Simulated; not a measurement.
# LaO2W2, a composed functional: a self-consistent calculation at fixed positions

Program: an electronic-structure code (development build), plane waves with its own PAW datasets. The cell is a known structure type with other elements put in, at an estimated volume. It was generated, and needn't be a real material.

## Input

Lengths are in Å, energies in eV and positions fractional. Keys for the starting density, mixing and convergence are left out.

```yaml
crystal:
  lattice:
    - [4.660286, 0.0, 0.0]
    - [-2.330143, 4.035934, 0.0]
    - [-2.330143, 1.345311, 5.79563]
  atoms:
    - { symbol: La, position: [0.0, 0.0, 0.0], spin: 0.0 }
    - { symbol: O, position: [0.122, 0.878, 0.366], spin: 0.0 }
    - { symbol: O, position: [0.878, 0.122, 0.634], spin: 0.0 }
    - { symbol: W, position: [0.294, 0.706, 0.882], spin: 1.0 }
    - { symbol: W, position: [0.706, 0.294, 0.118], spin: 1.0 }
kpoints:
  mp_grid: { grid: [5, 5, 3], shift: [0, 0, 0] }
magnetization:
  spin_polarized: true
scf:
  occupations: { method: fermi_dirac }
hamiltonian:
  pseudopotentials: { kind: paw }
  xc:
    exchange: hjs_pbesol
    correlation: pbesol
    exx: { coeff: 0.174, omega: 0.274 }
basis:
  ecutwfc: 420
```

## Result

- Free energy: -27852.5347 eV per cell, -5570.5069 eV per atom (its zero depends on the PAW datasets)
- Energy extrapolated to zero smearing: -27852.5104 eV per cell
- Valence electrons: 51
- k-points at the start of the run: 24
- Spin: collinear
- Total spin moment of the cell: about 0.9 μB

Electrons near each atom are the smooth valence density's integral over a sphere (radii in Å: La 1.40, O 0.95, W 1.40). The spheres may overlap, only waves up to 11 Å⁻¹ are summed, and the values aren't ionic charges. The spin moments are the program's own, from other spheres that don't overlap.

| Atom | Electrons | Spin moment, μB |
|---|---|---|
| La 1 | 9.02 | 0.06 |
| O 2 | 5.44 | 0.42 |
| O 3 | 5.45 | 0.39 |
| W 4 | 12.16 | -1.88 |
| W 5 | 12.18 | 1.93 |

Long-wave Fourier components of the smooth valence density, as its integral over the cell times exp(-iG·r), in electrons:

| h k l | d, Å | Re | Im |
|---|---|---|---|
| 0 0 1 | 5.796 | 17.6 | 0.02 |
| 1 0 0 | 3.931 | 8.06 | 0.03 |
| 1 -1 -1 | 3.931 | 8.06 | -0.03 |
| 0 1 0 | 3.931 | 8.06 | -0.03 |
| 1 0 -1 | 3.661 | -8.95 | 0.00 |
| 1 -1 0 | 3.661 | -8.95 | 0.00 |
| 0 1 1 | 3.661 | -8.95 | 0.00 |
| 1 0 1 | 2.958 | 1.30 | 0.00 |
| 1 -1 -2 | 2.958 | 1.30 | 0.00 |
| 0 1 -1 | 2.958 | 1.30 | 0.00 |
| 0 0 2 | 2.898 | 4.82 | 0.01 |
| 0 1 2 | 2.634 | -15.5 | -0.01 |
| 1 0 -2 | 2.634 | -15.5 | 0.01 |
| 1 -1 1 | 2.634 | -15.5 | -0.01 |

This state isn't known to be the ground state.
